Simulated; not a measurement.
# Pr4Te4, PBE: a self-consistent calculation at fixed positions

Program: an electronic-structure code (development build), plane waves with its own PAW datasets. The cell is strained, with displaced atoms. It was generated, and needn't be a real material.

## Input

Lengths are in Å, energies in eV and positions fractional. Keys for the starting density, mixing and convergence are left out.

```yaml
crystal:
  lattice:
    - [-3.213275, 6.24449, 3.025891]
    - [3.232578, -3.16816, 6.162914]
    - [3.171852, 3.102714, -0.00236]
  atoms:
    - { symbol: Pr, position: [0.008281, 0.981094, 0.028522] }
    - { symbol: Pr, position: [0.031047, 0.533168, 0.533291] }
    - { symbol: Pr, position: [0.503289, 0.776809, 0.749006] }
    - { symbol: Pr, position: [0.467534, 0.230536, 0.308717] }
    - { symbol: Te, position: [0.22646, 0.384057, 0.821423] }
    - { symbol: Te, position: [0.204505, 0.884653, 0.43083] }
    - { symbol: Te, position: [0.73479, 0.10805, 0.63807] }
    - { symbol: Te, position: [0.760209, 0.636386, 0.183925] }
kpoints:
  mp_grid: { grid: [3, 3, 4], shift: [0.0, 0.0, 0.5] }
magnetization:
  spin_polarized: false
scf:
  occupations: { method: fermi_dirac, width: 0.0493 }
  lower_state_search: "off"
hamiltonian:
  pseudopotentials: { kind: paw }
  xc: pbe
basis:
  ecutwfc: 420
```

## Result

- Free energy: -55663.7716 eV per cell, -6957.9714 eV per atom (its zero depends on the PAW datasets)
- Energy extrapolated to zero smearing: -55663.4753 eV per cell
- Valence electrons: 116
- k-points at the start of the run: 18
- Spin: not polarised

Electrons near each atom are the smooth valence density's integral over a sphere (radii in Å: Pr 1.40, Te 1.40). The spheres may overlap, only waves up to 11 Å⁻¹ are summed, and the values aren't ionic charges.

| Atom | Electrons |
|---|---|
| Pr 1 | 10.59 |
| Pr 2 | 10.64 |
| Pr 3 | 10.50 |
| Pr 4 | 10.47 |
| Te 5 | 14.38 |
| Te 6 | 14.48 |
| Te 7 | 14.30 |
| Te 8 | 14.27 |

Long-wave Fourier components of the smooth valence density, as its integral over the cell times exp(-iG·r), in electrons:

| h k l | d, Å | Re | Im |
|---|---|---|---|
| 0 1 0 | 7.479 | 5.24 | 5.40 |
| 1 0 0 | 7.201 | 5.76 | -4.08 |
| 1 -1 0 | 5.828 | 1.04 | -2.72 |
| 1 1 0 | 4.720 | -6.01 | 8.13 |
| 0 0 1 | 4.261 | -11.7 | 4.80 |
| 1 0 1 | 4.218 | 8.19 | 2.24 |
| 0 1 1 | 3.818 | 2.89 | -0.16 |
| 1 -1 1 | 3.761 | -10.9 | -3.94 |
| 0 2 0 | 3.739 | 3.25 | -0.41 |
| 1 -2 0 | 3.643 | -14.9 | -5.33 |
| 2 0 0 | 3.600 | -14.1 | -10.7 |
| 0 1 -1 | 3.597 | -14.7 | 0.00 |
| 1 1 1 | 3.593 | -14.3 | -5.64 |
| 2 -1 0 | 3.545 | -0.95 | -4.49 |

This state isn't known to be the ground state.
